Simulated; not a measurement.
# Pd2Si2Dy, PBE: a self-consistent calculation at fixed positions

Program: an electronic-structure code (development build), plane waves with its own PAW datasets. The cell is a known structure type with other elements put in, then strained and with its atoms displaced. It was generated, and needn't be a real material.

## Input

Lengths are in Å, energies in eV and positions fractional. Keys for the starting density, mixing and convergence are left out.

```yaml
crystal:
  lattice:
    - [0.00746, 4.167757, -0.028105]
    - [4.251382, 0.00746, 0.038215]
    - [2.085326, 2.120038, -5.035501]
  atoms:
    - { symbol: Pd, position: [0.662621, 0.294438, 0.54574] }
    - { symbol: Pd, position: [0.288965, 0.757657, 0.476997] }
    - { symbol: Si, position: [0.377748, 0.409845, 0.212358] }
    - { symbol: Si, position: [0.587281, 0.590804, 0.754263] }
    - { symbol: Dy, position: [0.00922, 0.01966, 0.997314] }
kpoints:
  mp_grid: { grid: [5, 5, 4], shift: [0.0, 0.0, 0.0] }
magnetization:
  spin_polarized: false
scf:
  occupations: { method: fermi_dirac }
  lower_state_search: "off"
hamiltonian:
  pseudopotentials: { kind: paw }
  xc: pbe
basis:
  ecutwfc: 420
```

## Result

- Free energy: -25821.7265 eV per cell, -5164.3453 eV per atom (its zero depends on the PAW datasets)
- Energy extrapolated to zero smearing: -25821.3173 eV per cell
- Valence electrons: 64
- k-points at the start of the run: 51
- Spin: not polarised

Electrons near each atom are the smooth valence density's integral over a sphere (radii in Å: Pd 1.40, Si 1.40, Dy 1.40). The spheres may overlap, only waves up to 11 Å⁻¹ are summed, and the values aren't ionic charges.

| Atom | Electrons |
|---|---|
| Pd 1 | 17.72 |
| Pd 2 | 17.55 |
| Si 3 | 3.52 |
| Si 4 | 4.36 |
| Dy 5 | 17.88 |

Long-wave Fourier components of the smooth valence density, as its integral over the cell times exp(-iG·r), in electrons:

| h k l | d, Å | Re | Im |
|---|---|---|---|
| 0 0 1 | 5.040 | -12.5 | 2.50 |
| 0 1 0 | 3.942 | 8.34 | -1.32 |
| 0 1 1 | 3.892 | 21.1 | -3.96 |
| 1 0 1 | 3.869 | 17.1 | -0.80 |
| 1 0 0 | 3.833 | 1.25 | -2.81 |
| 1 1 1 | 2.981 | -8.65 | 0.37 |
| 1 -1 0 | 2.970 | -4.51 | -5.23 |
| 0 1 -1 | 2.659 | 9.86 | -1.46 |
| 1 0 2 | 2.633 | 12.9 | -0.02 |
| 0 1 2 | 2.613 | 1.87 | 2.47 |
| 1 0 -1 | 2.599 | 23.4 | 1.79 |
| 1 -1 1 | 2.584 | 30.4 | 5.72 |
| 1 1 0 | 2.569 | 30.9 | -2.24 |
| 1 1 2 | 2.563 | 30.6 | -4.82 |

This state isn't known to be the ground state.
